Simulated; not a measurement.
# Na5ReO6, PBE: a self-consistent calculation at fixed positions

Program: an electronic-structure code (development build), plane waves with its own PAW datasets. The cell is strained, with displaced atoms. It was generated, and needn't be a real material.

## Input

Lengths are in Å, energies in eV and positions fractional. Keys for the starting density, mixing and convergence are left out.

```yaml
crystal:
  lattice:
    - [2.834775, 4.349842, -0.025114]
    - [2.783618, -4.316518, 0.03814]
    - [1.973944, 0.049701, -5.207509]
  atoms:
    - { symbol: Na, position: [0.677285, 0.335264, 0.994994] }
    - { symbol: Na, position: [0.34508, 0.671463, 0.997459] }
    - { symbol: Na, position: [0.813553, 0.171261, 0.49883] }
    - { symbol: Na, position: [0.166668, 0.835239, 0.499094] }
    - { symbol: Na, position: [0.502346, 0.498254, 0.494134] }
    - { symbol: Re, position: [0.999136, 0.995047, 0.009157] }
    - { symbol: O, position: [0.662152, 0.936824, 0.214121] }
    - { symbol: O, position: [0.063098, 0.332308, 0.791119] }
    - { symbol: O, position: [0.357417, 0.078596, 0.784527] }
    - { symbol: O, position: [0.937034, 0.667284, 0.20478] }
    - { symbol: O, position: [0.782244, 0.795928, 0.794158] }
    - { symbol: O, position: [0.195885, 0.204293, 0.20583] }
kpoints:
  mp_grid: { grid: [4, 4, 4], shift: [0.0, 0.5, 0.5] }
magnetization:
  spin_polarized: false
scf:
  occupations: { method: fermi_dirac }
  lower_state_search: "off"
hamiltonian:
  pseudopotentials: { kind: paw }
  xc: pbe
basis:
  ecutwfc: 420
```

## Result

- Free energy: -21707.8785 eV per cell, -1808.9899 eV per atom (its zero depends on the PAW datasets)
- Energy extrapolated to zero smearing: -21707.8785 eV per cell
- Valence electrons: 96
- k-points at the start of the run: 32
- Spin: not polarised

Electrons near each atom are the smooth valence density's integral over a sphere (radii in Å: Na 1.40, Re 1.40, O 0.95). The spheres may overlap, only waves up to 11 Å⁻¹ are summed, and the values aren't ionic charges.

| Atom | Electrons |
|---|---|
| Na 1 | 8.87 |
| Na 2 | 8.89 |
| Na 3 | 8.64 |
| Na 4 | 8.60 |
| Na 5 | 8.64 |
| Re 6 | 16.14 |
| O 7 | 5.91 |
| O 8 | 5.87 |
| O 9 | 5.83 |
| O 10 | 5.96 |
| O 11 | 5.77 |
| O 12 | 5.83 |

Long-wave Fourier components of the smooth valence density, as the integral over the cell of the density times exp(-iG·r), in electrons:

| h k l | d, Å | Re | Im |
|---|---|---|---|
| 0 0 1 | 5.212 | 12.4 | -0.49 |
| 1 0 0 | 4.507 | 8.99 | 1.72 |
| 0 1 0 | 4.484 | 10.7 | -0.25 |
| 1 -1 0 | 4.333 | 9.72 | 0.02 |
| 1 0 1 | 4.093 | 7.94 | -1.40 |
| 0 1 1 | 4.032 | 7.87 | 0.00 |
| 1 -1 1 | 3.356 | 4.49 | 0.04 |
| 1 -1 -1 | 3.308 | 4.38 | 2.04 |
| 0 1 -1 | 2.993 | -0.48 | 1.24 |
| 1 0 -1 | 2.983 | 1.50 | 1.64 |
| 1 1 1 | 2.773 | 0.11 | -2.54 |
| 1 0 2 | 2.637 | -4.25 | -1.50 |
| 1 1 0 | 2.629 | 17.4 | -0.09 |
| 0 1 2 | 2.609 | -3.53 | -0.93 |

This state isn't known to be the ground state.
